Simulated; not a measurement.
# IH8C2, a composed functional: a self-consistent calculation at fixed positions

Program: an electronic-structure code (development build), plane waves with its own PAW datasets. The system is an isolated atom, molecule or cluster in a periodic box.

## Input

Lengths are in Å, energies in eV and positions fractional. Keys for the starting density, mixing and convergence are left out.

```yaml
crystal:
  lattice:
    - [12.746818, 0.0, 0.0]
    - [0.0, 15.041787, 0.0]
    - [0.0, 0.0, 14.973323]
  atoms:
    - { symbol: I, position: [0.49091799, 0.539342949, 0.536115439] }
    - { symbol: H, position: [0.476944568, 0.549326474, 0.640541043] }
    - { symbol: H, position: [0.461133124, 0.642177135, 0.527504099] }
    - { symbol: C, position: [0.50360271, 0.526760903, 0.38923155] }
    - { symbol: H, position: [0.42224619, 0.509630718, 0.359458957] }
    - { symbol: H, position: [0.531100023, 0.592040603, 0.364629337] }
    - { symbol: H, position: [0.561118864, 0.478223353, 0.377513219] }
    - { symbol: C, position: [0.529496561, 0.398510985, 0.552492605] }
    - { symbol: H, position: [0.45118553, 0.357822865, 0.548682711] }
    - { symbol: H, position: [0.57775381, 0.376411992, 0.494519304] }
    - { symbol: H, position: [0.566738921, 0.382366489, 0.61273715] }
kpoints:
  mp_grid: { grid: [1, 1, 1], shift: [0, 0, 0] }
magnetization:
  spin_polarized: false
scf:
  occupations: { method: fermi_dirac }
hamiltonian:
  pseudopotentials: { kind: paw }
  xc: { preset: r2scan0, exx: 0.349 }
basis:
  ecutwfc: 500
```

## Result

- Free energy: -8153.0361 eV per cell, -741.1851 eV per atom (its zero depends on the PAW datasets)
- Valence electrons: 33
- k-points at the start of the run: 1
- Spin: not polarised

Electrons near each atom are the smooth valence density's integral over a sphere (radii in Å: I 1.40, H 0.66, C 1.06). The spheres may overlap, only waves up to 11 Å⁻¹ are summed, and the values aren't ionic charges.

| Atom | Electrons |
|---|---|
| I 1 | 15.50 |
| H 2 | 0.75 |
| H 3 | 0.74 |
| C 4 | 4.37 |
| H 5 | 0.79 |
| H 6 | 0.85 |
| H 7 | 0.93 |
| C 8 | 4.37 |
| H 9 | 0.78 |
| H 10 | 0.85 |
| H 11 | 0.93 |

Long-wave Fourier components of the smooth valence density, as its integral over the cell times exp(-iG·r), in electrons:

| h k l | d, Å | Re | Im |
|---|---|---|---|
| 0 1 0 | 15.042 | -29.4 | 1.82 |
| 0 0 1 | 14.973 | -29.0 | 2.16 |
| 1 0 0 | 12.747 | -31.4 | 0.13 |
| 0 1 1 | 10.612 | 26.7 | -3.05 |
| 0 1 -1 | 10.612 | 25.0 | -0.01 |
| 1 1 0 | 9.725 | 29.2 | -1.87 |
| 1 -1 0 | 9.725 | 26.9 | 1.93 |
| 1 0 1 | 9.706 | 27.8 | -2.19 |
| 1 0 -1 | 9.706 | 27.6 | 2.03 |
| 1 1 1 | 8.156 | -26.7 | 3.44 |
| 1 1 -1 | 8.156 | -24.9 | -0.33 |
| 1 -1 1 | 8.156 | -22.9 | -0.51 |
| 1 -1 -1 | 8.156 | -24.3 | -2.81 |
| 0 2 0 | 7.521 | 20.7 | -4.43 |

This state isn't known to be the ground state.
